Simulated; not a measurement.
# Cd8, r2SCAN: a self-consistent calculation at fixed positions

Program: an electronic-structure code (development build), plane waves with its own PAW datasets. The cell is disordered. It was generated, and needn't be a real material.

## Input

Lengths are in Å, energies in eV and positions fractional. Keys for the starting density, mixing and convergence are left out.

```yaml
crystal:
  lattice:
    - [6.926015, 0.415857, 0.243032]
    - [0.745837, 5.414133, 0.760625]
    - [0.083633, -0.317817, 6.00695]
  atoms:
    - { symbol: Cd, position: [0.958315, 0.317222, 0.600138] }
    - { symbol: Cd, position: [0.047337, 0.899658, 0.979272] }
    - { symbol: Cd, position: [0.45822, 0.678697, 0.142311] }
    - { symbol: Cd, position: [0.511082, 0.367419, 0.601302] }
    - { symbol: Cd, position: [0.713509, 0.790062, 0.73442] }
    - { symbol: Cd, position: [0.310062, 0.919199, 0.560849] }
    - { symbol: Cd, position: [0.62835, 0.142719, 0.107246] }
    - { symbol: Cd, position: [0.152934, 0.354437, 0.13543] }
kpoints:
  mp_grid: { grid: [3, 4, 3], shift: [0.0, 0.0, 0.5] }
magnetization:
  spin_polarized: false
scf:
  occupations: { method: fermi_dirac }
  lower_state_search: "off"
hamiltonian:
  pseudopotentials: { kind: paw }
  xc: r2scan
basis:
  ecutwfc: 500
```

## Result

- Free energy: -66144.0398 eV per cell, -8268.0050 eV per atom (its zero depends on the PAW datasets)
- Energy extrapolated to zero smearing: -66143.9781 eV per cell
- Valence electrons: 160
- k-points at the start of the run: 19
- Spin: not polarised

Electrons near each atom are the smooth valence density's integral over a sphere (radii in Å: Cd 1.40). The spheres may overlap, only waves up to 11 Å⁻¹ are summed, and the values aren't ionic charges.

| Atom | Electrons |
|---|---|
| Cd 1 | 18.65 |
| Cd 2 | 18.69 |
| Cd 3 | 18.69 |
| Cd 4 | 18.64 |
| Cd 5 | 18.67 |
| Cd 6 | 18.68 |
| Cd 7 | 18.65 |
| Cd 8 | 18.63 |

Long-wave Fourier components of the smooth valence density, as its integral over the cell times exp(-iG·r), in electrons:

| h k l | d, Å | Re | Im |
|---|---|---|---|
| 1 0 0 | 6.802 | -13.8 | -5.07 |
| 0 0 1 | 5.990 | 7.51 | 9.37 |
| 0 1 0 | 5.391 | 7.44 | -4.85 |
| 1 1 0 | 4.695 | 7.06 | -11.0 |
| 1 0 1 | 4.561 | -9.61 | 9.34 |
| 1 0 -1 | 4.432 | 28.0 | -6.82 |
| 0 1 1 | 4.177 | 0.44 | 20.0 |
| 1 -1 0 | 3.873 | 2.92 | 13.4 |
| 1 1 1 | 3.868 | 13.2 | 23.1 |
| 0 1 -1 | 3.856 | 19.8 | 5.52 |
| 1 1 -1 | 3.544 | -3.30 | 31.9 |
| 2 0 0 | 3.401 | 22.4 | -20.3 |
| 1 -1 -1 | 3.315 | -7.83 | 0.17 |
| 1 -1 1 | 3.193 | 29.3 | 25.9 |

This state isn't known to be the ground state.
